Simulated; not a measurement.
# BaAg2S2, r2SCAN: a self-consistent calculation at fixed positions

Program: an electronic-structure code (development build), plane waves with its own PAW datasets. The cell is a slab in vacuum. It was generated, and needn't be a real material.

## Input

Lengths are in Å, energies in eV and positions fractional. Keys for the starting density, mixing and convergence are left out.

```yaml
crystal:
  lattice:
    - [4.507488, 0.0, 0.0]
    - [0.030794, 7.396813, 0.0]
    - [0.0, 0.0, 16.893421]
  atoms:
    - { symbol: Ba, position: [0.88426, 0.030232, 0.037519] }
    - { symbol: Ag, position: [0.34646, 0.606432, 0.127754] }
    - { symbol: Ag, position: [0.953311, 0.391192, 0.163784] }
    - { symbol: S, position: [0.37074, 0.278604, 0.109447] }
    - { symbol: S, position: [0.88971, 0.717085, 0.201193] }
kpoints:
  mp_grid: { grid: [4, 3, 1], shift: [0.5, 0.0, 0.0] }
magnetization:
  spin_polarized: false
scf:
  occupations: { method: fermi_dirac, width: 0.144 }
  lower_state_search: "off"
hamiltonian:
  pseudopotentials: { kind: paw }
  xc: r2scan
basis:
  ecutwfc: 500
```

## Result

- Free energy: -22984.8518 eV per cell, -4596.9704 eV per atom (its zero depends on the PAW datasets)
- Energy extrapolated to zero smearing: -22984.8135 eV per cell
- Valence electrons: 60
- k-points at the start of the run: 6
- Spin: not polarised

Electrons near each atom are the smooth valence density's integral over a sphere (radii in Å: Ba 1.40, Ag 1.40, S 1.32). The spheres may overlap, only waves up to 11 Å⁻¹ are summed, and the values aren't ionic charges.

| Atom | Electrons |
|---|---|
| Ba 1 | 7.30 |
| Ag 2 | 18.10 |
| Ag 3 | 18.23 |
| S 4 | 5.43 |
| S 5 | 5.16 |

Long-wave Fourier components of the smooth valence density, as its integral over the cell times exp(-iG·r), in electrons:

| h k l | d, Å | Re | Im |
|---|---|---|---|
| 0 0 1 | 16.893 | 38.1 | -41.3 |
| 0 0 2 | 8.447 | -5.12 | -46.3 |
| 0 1 0 | 7.397 | -21.8 | -1.66 |
| 0 1 1 | 6.776 | -10.6 | 19.0 |
| 0 1 -1 | 6.776 | -10.0 | -23.1 |
| 0 0 3 | 5.631 | -29.9 | -18.2 |
| 0 1 2 | 5.565 | 11.4 | 21.2 |
| 0 1 -2 | 5.565 | 14.4 | -24.3 |
| 1 0 0 | 4.507 | 10.6 | -5.01 |
| 0 1 3 | 4.481 | 25.3 | 5.67 |
| 0 1 -3 | 4.481 | 27.4 | -4.95 |
| 1 0 1 | 4.355 | 0.40 | -13.1 |
| 1 0 -1 | 4.355 | 8.10 | 3.99 |
| 0 0 4 | 4.223 | -22.9 | 11.2 |

This state isn't known to be the ground state.
